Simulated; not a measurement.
# Ti4Hg2S2, a composed functional: a self-consistent calculation at fixed positions

Program: an electronic-structure code (development build), plane waves with its own PAW datasets. The cell is a known structure type with other elements put in, at an estimated volume. It was generated, and needn't be a real material.

## Input

Lengths are in Å, energies in eV and positions fractional. Keys for the starting density, mixing and convergence are left out.

```yaml
crystal:
  lattice:
    - [1.758007, 3.044955, 0.0]
    - [-1.758007, 3.044955, 0.0]
    - [0.0, 0.0, 12.267709]
  atoms:
    - { symbol: Ti, position: [0.33333, 0.33334, 0.099] }
    - { symbol: Ti, position: [0.66666, 0.66667, 0.599] }
    - { symbol: Ti, position: [0.33333, 0.33334, 0.401] }
    - { symbol: Ti, position: [0.66667, 0.66667, 0.901] }
    - { symbol: Hg, position: [0.0, 0.0, 0.0] }
    - { symbol: Hg, position: [0.0, 0.0, 0.5] }
    - { symbol: S, position: [0.66667, 0.66666, 0.25] }
    - { symbol: S, position: [0.33334, 0.33333, 0.75] }
kpoints:
  mp_grid: { grid: [4, 4, 1], shift: [0, 0, 0] }
magnetization:
  spin_polarized: false
scf:
  occupations: { method: fermi_dirac }
hamiltonian:
  pseudopotentials: { kind: paw }
  xc:
    exchange: pbe
    correlation: pbe
    exx: [{ coeff: 0.372, omega: 1.053 }, { coeff: 0.102 }]
basis:
  ecutwfc: 420
```

## Result

The hybrid ran on the mesh above. Its free energy and density were then corrected to a 6×6×2 mesh, by adding the change that a PBE run showed between the two meshes.

- Free energy: -39431.9044 eV per cell, -4928.9881 eV per atom (its zero depends on the PAW datasets)
- Valence electrons: 100
- k-points at the start of the run: 4
- Spin: not polarised

Electrons near each atom are the smooth valence density's integral over a sphere (radii in Å: Ti 1.40, Hg 1.40, S 1.32). The spheres may overlap, only waves up to 11 Å⁻¹ are summed, and the values aren't ionic charges.

| Atom | Electrons |
|---|---|
| Ti 1 | 11.30 |
| Ti 2 | 11.30 |
| Ti 3 | 11.30 |
| Ti 4 | 11.30 |
| Hg 5 | 19.72 |
| Hg 6 | 19.72 |
| S 7 | 5.34 |
| S 8 | 5.34 |

Long-wave Fourier components of the smooth valence density, as its integral over the cell times exp(-iG·r), in electrons:

| h k l | d, Å | Re | Im |
|---|---|---|---|
| 0 0 2 | 6.134 | 38.9 | 0.00 |
| 0 0 4 | 3.067 | 7.86 | 0.00 |
| 0 1 0 | 3.045 | 7.91 | 0.00 |
| 1 0 0 | 3.045 | 7.91 | 0.00 |
| 1 1 0 | 3.045 | 7.91 | 0.00 |
| 0 1 1 | 2.955 | -9.93 | 0.00 |
| 0 1 -1 | 2.955 | 9.93 | 0.00 |
| 1 0 1 | 2.955 | -9.93 | 0.00 |
| 1 0 -1 | 2.955 | 9.93 | 0.00 |
| 1 1 1 | 2.955 | 9.93 | 0.00 |
| 1 1 -1 | 2.955 | -9.93 | 0.00 |
| 0 1 2 | 2.727 | 20.6 | 0.00 |
| 0 1 -2 | 2.727 | 20.6 | 0.00 |
| 1 0 2 | 2.727 | 20.6 | 0.00 |

This state isn't known to be the ground state.
